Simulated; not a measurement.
# F6Rb2Th, PBE: a self-consistent calculation at fixed positions

Program: an electronic-structure code (development build), plane waves with its own PAW datasets. The cell is strained, with displaced atoms. It was generated, and needn't be a real material.

## Input

Lengths are in Å, energies in eV and positions fractional. Keys for the starting density, mixing and convergence are left out.

```yaml
crystal:
  lattice:
    - [3.376865, 5.848094, 0.0035]
    - [-3.314362, 5.812007, -0.041817]
    - [0.025338, -0.012369, 3.763367]
  atoms:
    - { symbol: F, position: [0.263354, 0.764268, 0.538639] }
    - { symbol: F, position: [0.790529, 0.970884, 0.485618] }
    - { symbol: F, position: [0.984033, 0.227098, 0.496288] }
    - { symbol: Rb, position: [0.351173, 0.332371, 0.510061] }
    - { symbol: Rb, position: [0.647622, 0.672196, 0.498241] }
    - { symbol: F, position: [0.656205, 0.373285, 0.001794] }
    - { symbol: F, position: [0.372426, 0.985919, 0.011882] }
    - { symbol: F, position: [0.008752, 0.650772, 0.0369] }
    - { symbol: Th, position: [0.003879, 0.011906, 0.06228] }
kpoints:
  mp_grid: { grid: [3, 3, 5], shift: [0.0, 0.0, 0.0] }
magnetization:
  spin_polarized: false
scf:
  occupations: { method: fermi_dirac }
  lower_state_search: "off"
hamiltonian:
  pseudopotentials: { kind: paw }
  xc: pbe
basis:
  ecutwfc: 420
```

## Result

- Free energy: -24632.8716 eV per cell, -2736.9857 eV per atom (its zero depends on the PAW datasets)
- Energy extrapolated to zero smearing: -24632.8716 eV per cell
- Valence electrons: 72
- k-points at the start of the run: 23
- Spin: not polarised

Electrons near each atom are the smooth valence density's integral over a sphere (radii in Å: F 0.96, Rb 1.40, Th 1.40). The spheres may overlap, only waves up to 11 Å⁻¹ are summed, and the values aren't ionic charges.

| Atom | Electrons |
|---|---|
| F 1 | 6.74 |
| F 2 | 6.74 |
| F 3 | 6.78 |
| Rb 4 | 7.50 |
| Rb 5 | 7.57 |
| F 6 | 6.71 |
| F 7 | 6.70 |
| F 8 | 6.69 |
| Th 9 | 8.55 |

Long-wave Fourier components of the smooth valence density, as its integral over the cell times exp(-iG·r), in electrons:

| h k l | d, Å | Re | Im |
|---|---|---|---|
| 1 0 0 | 5.830 | 5.92 | 0.64 |
| 1 1 0 | 5.830 | 9.81 | -2.51 |
| 0 1 0 | 5.776 | 7.62 | 2.11 |
| 0 0 1 | 3.763 | -5.53 | -3.00 |
| 2 1 0 | 3.377 | 3.25 | 6.51 |
| 1 -1 0 | 3.345 | 1.75 | -2.79 |
| 1 2 0 | 3.345 | -0.54 | -5.58 |
| 0 1 -1 | 3.175 | 0.05 | 1.40 |
| 1 0 1 | 3.174 | 2.95 | -3.43 |
| 1 1 -1 | 3.171 | -1.41 | -0.87 |
| 1 1 1 | 3.152 | 0.36 | 0.08 |
| 1 0 -1 | 3.150 | -0.70 | 2.82 |
| 0 1 1 | 3.131 | -0.45 | -2.11 |
| 2 0 0 | 2.915 | -0.34 | 4.25 |

This state isn't known to be the ground state.
